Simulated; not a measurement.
# Be4N4, PBE: a self-consistent calculation at fixed positions

Program: an electronic-structure code (development build), plane waves with its own PAW datasets. The cell is a known structure type with other elements put in, then strained and with its atoms displaced. It was generated, and needn't be a real material.

## Input

Lengths are in Å, energies in eV and positions fractional. Keys for the starting density, mixing and convergence are left out.

```yaml
crystal:
  lattice:
    - [3.433391, 0.021288, 0.025952]
    - [0.02289, 3.681148, -0.003038]
    - [1.353487, 0.003172, 5.960933]
  atoms:
    - { symbol: Be, position: [0.142749, 0.399233, 0.168386] }
    - { symbol: Be, position: [0.362304, 0.898462, 0.316181] }
    - { symbol: Be, position: [0.856699, 0.611149, 0.833674] }
    - { symbol: Be, position: [0.631909, 0.091423, 0.676074] }
    - { symbol: "N", position: [0.232603, 0.039991, 0.140693] }
    - { symbol: "N", position: [0.288905, 0.544639, 0.34448] }
    - { symbol: "N", position: [0.783386, 0.951146, 0.845517] }
    - { symbol: "N", position: [0.726752, 0.456153, 0.651556] }
kpoints:
  mp_grid: { grid: [5, 5, 3], shift: [0.0, 0.0, 0.0] }
magnetization:
  spin_polarized: false
scf:
  occupations: { method: fermi_dirac }
  lower_state_search: "off"
hamiltonian:
  pseudopotentials: { kind: paw }
  xc: pbe
basis:
  ecutwfc: 420
```

## Result

- Free energy: -1892.7695 eV per cell, -236.5962 eV per atom (its zero depends on the PAW datasets)
- Energy extrapolated to zero smearing: -1892.7015 eV per cell
- Valence electrons: 28
- k-points at the start of the run: 38
- Spin: not polarised

Electrons near each atom are the smooth valence density's integral over a sphere (radii in Å: Be 1.31, N 1.02). The spheres may overlap, only waves up to 11 Å⁻¹ are summed, and the values aren't ionic charges.

| Atom | Electrons |
|---|---|
| Be 1 | 4.73 |
| Be 2 | 5.01 |
| Be 3 | 5.02 |
| Be 4 | 4.72 |
| N 5 | 5.06 |
| N 6 | 5.03 |
| N 7 | 5.11 |
| N 8 | 4.97 |

Long-wave Fourier components of the smooth valence density, as its integral over the cell times exp(-iG·r), in electrons:

| h k l | d, Å | Re | Im |
|---|---|---|---|
| 0 0 1 | 5.950 | 0.47 | 0.12 |
| 0 1 0 | 3.681 | 0.07 | 0.34 |
| 1 0 0 | 3.342 | -0.31 | -0.03 |
| 1 0 1 | 3.249 | -11.7 | 0.24 |
| 0 1 -1 | 3.133 | 7.43 | -0.14 |
| 0 1 1 | 3.128 | 7.41 | 0.30 |
| 0 0 2 | 2.975 | -6.03 | -0.21 |
| 1 0 -1 | 2.665 | 13.0 | -0.89 |
| 1 0 2 | 2.528 | -0.10 | -0.31 |
| 1 1 0 | 2.490 | 1.46 | -0.07 |
| 1 -1 0 | 2.459 | 1.62 | -0.13 |
| 1 1 1 | 2.449 | -3.30 | -0.27 |
| 1 -1 1 | 2.422 | 3.12 | -0.05 |
| 0 1 -2 | 2.316 | 3.85 | -0.11 |

This state isn't known to be the ground state.
